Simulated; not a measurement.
# Se8Nd4Cu4, PBE: a self-consistent calculation at fixed positions

Program: an electronic-structure code (development build), plane waves with its own PAW datasets. The cell matches entry 1532582 of the Crystallography Open Database, at 1.007 times its volume per atom.

## Input

Lengths are in Å, energies in eV and positions fractional. Keys for the starting density, mixing and convergence are left out.

```yaml
crystal:
  lattice:
    - [6.73106, 0.0, 0.0]
    - [0.0, 7.463118, 0.0]
    - [-0.90801, 0.0, 7.078334]
  atoms:
    - { symbol: Se, position: [0.5803, 0.27443, 0.99971] }
    - { symbol: Se, position: [0.4197, 0.77443, 0.50029] }
    - { symbol: Se, position: [0.4197, 0.72557, 0.00029] }
    - { symbol: Se, position: [0.5803, 0.22557, 0.49971] }
    - { symbol: Se, position: [0.0974, 0.38968, 0.28011] }
    - { symbol: Se, position: [0.9026, 0.88968, 0.21989] }
    - { symbol: Se, position: [0.9026, 0.61032, 0.71989] }
    - { symbol: Se, position: [0.0974, 0.11032, 0.78011] }
    - { symbol: Nd, position: [0.30675, 0.04791, 0.19867] }
    - { symbol: Nd, position: [0.69325, 0.54791, 0.30133] }
    - { symbol: Nd, position: [0.69325, 0.95209, 0.80133] }
    - { symbol: Nd, position: [0.30675, 0.45209, 0.69867] }
    - { symbol: Cu, position: [0.074, 0.6609, 0.0508] }
    - { symbol: Cu, position: [0.926, 0.1609, 0.4492] }
    - { symbol: Cu, position: [0.926, 0.3391, 0.9492] }
    - { symbol: Cu, position: [0.074, 0.8391, 0.5508] }
kpoints:
  mp_grid: { grid: [3, 3, 3], shift: [0.5, 0.0, 0.5] }
magnetization:
  spin_polarized: false
scf:
  occupations: { method: fermi_dirac }
  lower_state_search: "off"
hamiltonian:
  pseudopotentials: { kind: paw }
  xc: pbe
basis:
  ecutwfc: 420
```

## Result

- Free energy: -99590.5465 eV per cell, -6224.4092 eV per atom (its zero depends on the PAW datasets)
- Energy extrapolated to zero smearing: -99589.2429 eV per cell
- Valence electrons: 260
- k-points at the start of the run: 10
- Spin: not polarised

Electrons near each atom are the smooth valence density's integral over a sphere (radii in Å: Se 1.40, Nd 1.40, Cu 1.40). The spheres may overlap, only waves up to 11 Å⁻¹ are summed, and the values aren't ionic charges.

| Atom | Electrons |
|---|---|
| Se 1 | 15.15 |
| Se 2 | 15.15 |
| Se 3 | 15.15 |
| Se 4 | 15.15 |
| Se 5 | 15.13 |
| Se 6 | 15.13 |
| Se 7 | 15.13 |
| Se 8 | 15.13 |
| Nd 9 | 11.50 |
| Nd 10 | 11.50 |
| Nd 11 | 11.50 |
| Nd 12 | 11.50 |
| Cu 13 | 18.54 |
| Cu 14 | 18.54 |
| Cu 15 | 18.54 |
| Cu 16 | 18.54 |

Long-wave Fourier components of the smooth valence density, as its integral over the cell times exp(-iG·r), in electrons:

| h k l | d, Å | Re | Im |
|---|---|---|---|
| 1 0 0 | 6.676 | 44.2 | 0.00 |
| 0 1 1 | 5.136 | -22.5 | 0.00 |
| 0 1 -1 | 5.136 | -22.5 | 0.00 |
| 1 1 0 | 4.976 | 20.8 | 0.00 |
| 1 -1 0 | 4.976 | -20.8 | 0.00 |
| 1 1 -1 | 4.266 | -16.7 | 0.00 |
| 1 -1 -1 | 4.266 | -16.7 | 0.00 |
| 1 1 1 | 3.900 | -22.3 | 0.00 |
| 1 -1 1 | 3.900 | -22.3 | 0.00 |
| 0 2 0 | 3.732 | -38.6 | 0.00 |
| 0 0 2 | 3.539 | 28.3 | 0.00 |
| 2 0 0 | 3.338 | 54.7 | 0.00 |
| 1 0 -2 | 3.306 | -1.31 | 0.00 |
| 0 2 1 | 3.301 | 11.8 | 0.00 |

This state isn't known to be the ground state.
